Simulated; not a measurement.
# DyCl6LiCs2, BLYP: a self-consistent calculation at fixed positions

Program: an electronic-structure code (development build), plane waves with its own PAW datasets. The cell is a known structure type with other elements put in, at an estimated volume. It was generated, and needn't be a real material.

## Input

Lengths are in Å, energies in eV and positions fractional. Keys for the starting density, mixing and convergence are left out.

```yaml
crystal:
  lattice:
    - [0.0, 7.561706, 0.0]
    - [7.561706, 0.0, 0.0]
    - [3.780853, 3.780853, -5.417635]
  atoms:
    - { symbol: Dy, position: [0.0, 0.0, 0.0] }
    - { symbol: Cl, position: [0.2501, 0.2501, 0.4998] }
    - { symbol: Cl, position: [0.7499, 0.7499, 0.5002] }
    - { symbol: Li, position: [0.5, 0.5, 0.0] }
    - { symbol: Cl, position: [0.2507, 0.2507, 0.0] }
    - { symbol: Cl, position: [0.2507, 0.7493, 0.0] }
    - { symbol: Cl, position: [0.7493, 0.7493, 0.0] }
    - { symbol: Cl, position: [0.7493, 0.2507, 0.0] }
    - { symbol: Cs, position: [0.75, 0.25, 0.5] }
    - { symbol: Cs, position: [0.25, 0.75, 0.5] }
kpoints:
  mp_grid: { grid: [3, 3, 4], shift: [0.5, 0.5, 0.5] }
magnetization:
  spin_polarized: false
scf:
  occupations: { method: fermi_dirac }
  lower_state_search: "off"
hamiltonian:
  pseudopotentials: { kind: paw }
  xc: blyp
basis:
  ecutwfc: 420
```

## Result

- Free energy: -28736.2943 eV per cell, -2873.6294 eV per atom (its zero depends on the PAW datasets)
- Energy extrapolated to zero smearing: -28735.9675 eV per cell
- Valence electrons: 83
- k-points at the start of the run: 12
- Spin: not polarised

Electrons near each atom are the smooth valence density's integral over a sphere (radii in Å: Dy 1.40, Cl 1.28, Li 1.40, Cs 1.40). The spheres may overlap, only waves up to 11 Å⁻¹ are summed, and the values aren't ionic charges.

| Atom | Electrons |
|---|---|
| Dy 1 | 17.75 |
| Cl 2 | 6.22 |
| Cl 3 | 6.22 |
| Li 4 | 2.42 |
| Cl 5 | 6.22 |
| Cl 6 | 6.22 |
| Cl 7 | 6.22 |
| Cl 8 | 6.22 |
| Cs 9 | 6.67 |
| Cs 10 | 6.67 |

Long-wave Fourier components of the smooth valence density, as its integral over the cell times exp(-iG·r), in electrons:

| h k l | d, Å | Re | Im |
|---|---|---|---|
| 0 1 0 | 6.201 | 14.8 | 0.00 |
| 0 1 1 | 6.201 | 14.8 | 0.00 |
| 1 0 0 | 6.201 | 14.8 | 0.00 |
| 1 0 1 | 6.201 | 14.8 | 0.00 |
| 0 0 1 | 5.418 | 18.2 | 0.00 |
| 1 1 1 | 5.347 | 18.2 | 0.00 |
| 1 -1 0 | 5.347 | 18.2 | 0.00 |
| 1 1 0 | 3.806 | 15.9 | 0.00 |
| 1 1 2 | 3.806 | 15.9 | 0.00 |
| 1 -1 1 | 3.806 | 15.9 | 0.00 |
| 1 -1 -1 | 3.806 | 15.9 | 0.00 |
| 0 2 1 | 3.781 | 15.8 | 0.00 |
| 2 0 1 | 3.781 | 15.8 | 0.00 |
| 0 1 2 | 3.259 | 11.4 | 0.00 |

A later search on this cell and these settings reached a state 2.4 meV per atom lower, so the state above isn't the ground state.
